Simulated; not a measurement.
# Sn2N4S4C4, a composed functional: a self-consistent calculation at fixed positions

Program: an electronic-structure code (development build), plane waves with its own PAW datasets. The cell is a slab in vacuum. It was generated, and needn't be a real material.

## Input

Lengths are in Å, energies in eV and positions fractional. Keys for the starting density, mixing and convergence are left out.

```yaml
crystal:
  lattice:
    - [7.340344, 0.0, 0.0]
    - [-0.805465, -11.260576, 0.0]
    - [0.0, 0.0, 13.566737]
  atoms:
    - { symbol: Sn, position: [0.28599, 0.222029, 0.064292] }
    - { symbol: Sn, position: [0.143316, 0.646419, 0.195216] }
    - { symbol: "N", position: [0.870379, 0.879733, 0.056819] }
    - { symbol: "N", position: [0.567104, 0.991205, 0.203752] }
    - { symbol: "N", position: [0.757175, 0.241296, 0.207553] }
    - { symbol: "N", position: [0.675045, 0.625919, 0.052759] }
    - { symbol: S, position: [0.976329, 0.374997, 0.070574] }
    - { symbol: S, position: [0.447606, 0.499044, 0.189692] }
    - { symbol: C, position: [0.849762, 0.296262, 0.152874] }
    - { symbol: C, position: [0.578601, 0.573936, 0.107128] }
    - { symbol: C, position: [0.952059, 0.942532, 0.11725] }
    - { symbol: C, position: [0.48424, 0.923266, 0.139894] }
    - { symbol: S, position: [0.052292, 0.021274, 0.205988] }
    - { symbol: S, position: [0.374573, 0.848331, 0.056565] }
kpoints:
  mp_grid: { grid: [3, 2, 1], shift: [0.0, 0.5, 0.0] }
magnetization:
  spin_polarized: false
scf:
  occupations: { method: gaussian, width: 0.0353 }
  lower_state_search: "off"
hamiltonian:
  pseudopotentials: { kind: paw }
  xc: { exchange: { slater: 0.14, pbe: 0.86 }, correlation: lyp }
basis:
  ecutwfc: 420
```

## Result

- Free energy: -18087.3487 eV per cell, -1291.9535 eV per atom (its zero depends on the PAW datasets)
- Energy extrapolated to zero smearing: -18087.3487 eV per cell
- Valence electrons: 88
- k-points at the start of the run: 3
- Spin: not polarised

Electrons near each atom are the smooth valence density's integral over a sphere (radii in Å: Sn 1.40, N 1.02, S 1.32, C 1.06). The spheres may overlap, only waves up to 11 Å⁻¹ are summed, and the values aren't ionic charges.

| Atom | Electrons |
|---|---|
| Sn 1 | 11.80 |
| Sn 2 | 11.81 |
| N 3 | 5.09 |
| N 4 | 4.93 |
| N 5 | 5.23 |
| N 6 | 5.24 |
| S 7 | 5.51 |
| S 8 | 5.52 |
| C 9 | 4.89 |
| C 10 | 4.90 |
| C 11 | 4.71 |
| C 12 | 4.55 |
| S 13 | 5.50 |
| S 14 | 5.59 |

Long-wave Fourier components of the smooth valence density, as its integral over the cell times exp(-iG·r), in electrons:

| h k l | d, Å | Re | Im |
|---|---|---|---|
| 0 0 1 | 13.567 | 53.7 | -57.3 |
| 0 1 0 | 11.261 | 1.58 | 0.86 |
| 0 1 1 | 8.665 | 3.11 | -1.17 |
| 0 1 -1 | 8.665 | -0.39 | -0.43 |
| 1 0 0 | 7.322 | 2.04 | -7.65 |
| 0 0 2 | 6.783 | -3.39 | -54.3 |
| 1 0 1 | 6.443 | -4.83 | -7.67 |
| 1 0 -1 | 6.443 | 4.28 | -2.29 |
| 1 -1 0 | 6.349 | 0.51 | 3.18 |
| 1 1 0 | 5.947 | 0.86 | -0.76 |
| 0 1 2 | 5.811 | 1.64 | -3.78 |
| 0 1 -2 | 5.811 | 1.20 | -2.90 |
| 1 -1 1 | 5.750 | 12.2 | 7.51 |
| 1 -1 -1 | 5.750 | 4.48 | -6.90 |

This state isn't known to be the ground state.
